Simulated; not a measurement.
# W, r2SCANh: a self-consistent calculation at fixed positions

Program: an electronic-structure code (development build), plane waves with its own PAW datasets. The cell matches entry 9006510 of the Crystallography Open Database, at 0.984 times its volume per atom.

## Input

Lengths are in Å, energies in eV and positions fractional. Keys for the starting density, mixing and convergence are left out.

```yaml
crystal:
  lattice:
    - [-1.60784966, 1.60784966, 1.60784966]
    - [1.60784966, -1.60784966, 1.60784966]
    - [1.60784966, 1.60784966, -1.60784966]
  atoms:
    - { symbol: W, position: [0.0, 0.0, 0.0] }
kpoints:
  mp_grid: { grid: [5, 5, 5], shift: [0, 0, 0] }
magnetization:
  spin_polarized: false
scf:
  occupations: { method: fermi_dirac }
hamiltonian:
  pseudopotentials: { kind: paw }
  xc: r2scanh
basis:
  ecutwfc: 500
```

## Result

The hybrid ran on the mesh above. Its free energy and density were then corrected to a 8×8×8 mesh, by adding the change that an r2SCAN run showed between the two meshes.

- Free energy: -10395.6129 eV per cell, -10395.6129 eV per atom (its zero depends on the PAW datasets)
- Valence electrons: 14
- k-points at the start of the run: 10
- Spin: not polarised

Electrons near each atom are the smooth valence density's integral over a sphere (radii in Å: W 1.40). The spheres may overlap, only waves up to 11 Å⁻¹ are summed, and the values aren't ionic charges.

| Atom | Electrons |
|---|---|
| W 1 | 12.52 |

Long-wave Fourier components of the smooth valence density, as its integral over the cell times exp(-iG·r), in electrons:

| h k l | d, Å | Re | Im |
|---|---|---|---|
| 0 0 1 | 2.274 | 4.89 | 0.00 |
| 0 1 0 | 2.274 | 4.89 | 0.00 |
| 0 1 -1 | 2.274 | 4.89 | 0.00 |
| 1 0 0 | 2.274 | 4.89 | 0.00 |
| 1 0 -1 | 2.274 | 4.89 | 0.00 |
| 1 -1 0 | 2.274 | 4.89 | 0.00 |
| 1 1 -1 | 1.608 | 2.22 | 0.00 |
| 1 -1 1 | 1.608 | 2.22 | 0.00 |
| 1 -1 -1 | 1.608 | 2.22 | 0.00 |
| 0 1 1 | 1.313 | 1.10 | 0.00 |
| 0 1 -2 | 1.313 | 1.10 | 0.00 |
| 0 2 -1 | 1.313 | 1.10 | 0.00 |
| 1 0 1 | 1.313 | 1.10 | 0.00 |
| 1 0 -2 | 1.313 | 1.10 | 0.00 |

This state isn't known to be the ground state.
